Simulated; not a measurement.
# B2S2O2, a composed functional: a self-consistent calculation at fixed positions

Program: an electronic-structure code (development build), plane waves with its own PAW datasets. The cell is a known structure type with other elements put in, at an estimated volume, with no exact symmetry. It was generated, and needn't be a real material.

## Input

Lengths are in Å, energies in eV and positions fractional. Keys for the starting density, mixing and convergence are left out.

```yaml
crystal:
  lattice:
    - [3.30388193, -0.00806601, 0.02335629]
    - [-0.00806601, 3.1876613, -0.05879373]
    - [0.04081048, -0.10272897, 5.6673937]
  atoms:
    - { symbol: B, position: [0.245117, 0.258587, 0.194864] }
    - { symbol: B, position: [0.754104, 0.770546, 0.835318] }
    - { symbol: S, position: [0.275494, 0.252986, 0.636116] }
    - { symbol: S, position: [0.756663, 0.750904, 0.363494] }
    - { symbol: O, position: [0.75892, 0.249836, 0.995136] }
    - { symbol: O, position: [0.218363, 0.754051, 0.029002] }
kpoints:
  mp_grid: { grid: [5, 6, 3], shift: [0.0, 0.0, 0.5] }
magnetization:
  spin_polarized: false
scf:
  occupations: { method: fermi_dirac }
  lower_state_search: "off"
hamiltonian:
  pseudopotentials: { kind: paw }
  xc:
    exchange: { pbe: { weight: 1.0, kappa: 0.803, mu: 0.2128 } }
    correlation: pbe
basis:
  ecutwfc: 420
```

## Result

- Free energy: -3236.0619 eV per cell, -539.3436 eV per atom (its zero depends on the PAW datasets)
- Energy extrapolated to zero smearing: -3236.0011 eV per cell
- Valence electrons: 30
- k-points at the start of the run: 46
- Spin: not polarised

Electrons near each atom are the smooth valence density's integral over a sphere (radii in Å: B 1.15, S 1.32, O 0.95). The spheres may overlap, only waves up to 11 Å⁻¹ are summed, and the values aren't ionic charges.

| Atom | Electrons |
|---|---|
| B 1 | 2.38 |
| B 2 | 2.41 |
| S 3 | 5.10 |
| S 4 | 5.14 |
| O 5 | 5.61 |
| O 6 | 5.60 |

Long-wave Fourier components of the smooth valence density, as its integral over the cell times exp(-iG·r), in electrons:

| h k l | d, Å | Re | Im |
|---|---|---|---|
| 0 0 1 | 5.664 | 6.61 | -1.01 |
| 1 0 0 | 3.304 | 0.89 | 0.13 |
| 0 1 0 | 3.186 | 0.17 | -0.03 |
| 1 0 1 | 2.871 | 1.94 | -0.20 |
| 1 0 -1 | 2.836 | 0.55 | 0.82 |
| 0 0 2 | 2.832 | 6.18 | -0.98 |
| 0 1 -1 | 2.821 | -2.25 | -0.01 |
| 0 1 1 | 2.735 | 2.51 | 0.20 |
| 1 -1 0 | 2.299 | -3.17 | -0.68 |
| 1 1 0 | 2.288 | 3.24 | 0.81 |
| 1 0 2 | 2.165 | -3.44 | 0.41 |
| 1 -1 1 | 2.157 | -7.50 | 0.07 |
| 0 1 -2 | 2.156 | 1.57 | -0.15 |
| 1 0 -2 | 2.135 | 4.94 | 0.37 |

This state isn't known to be the ground state.
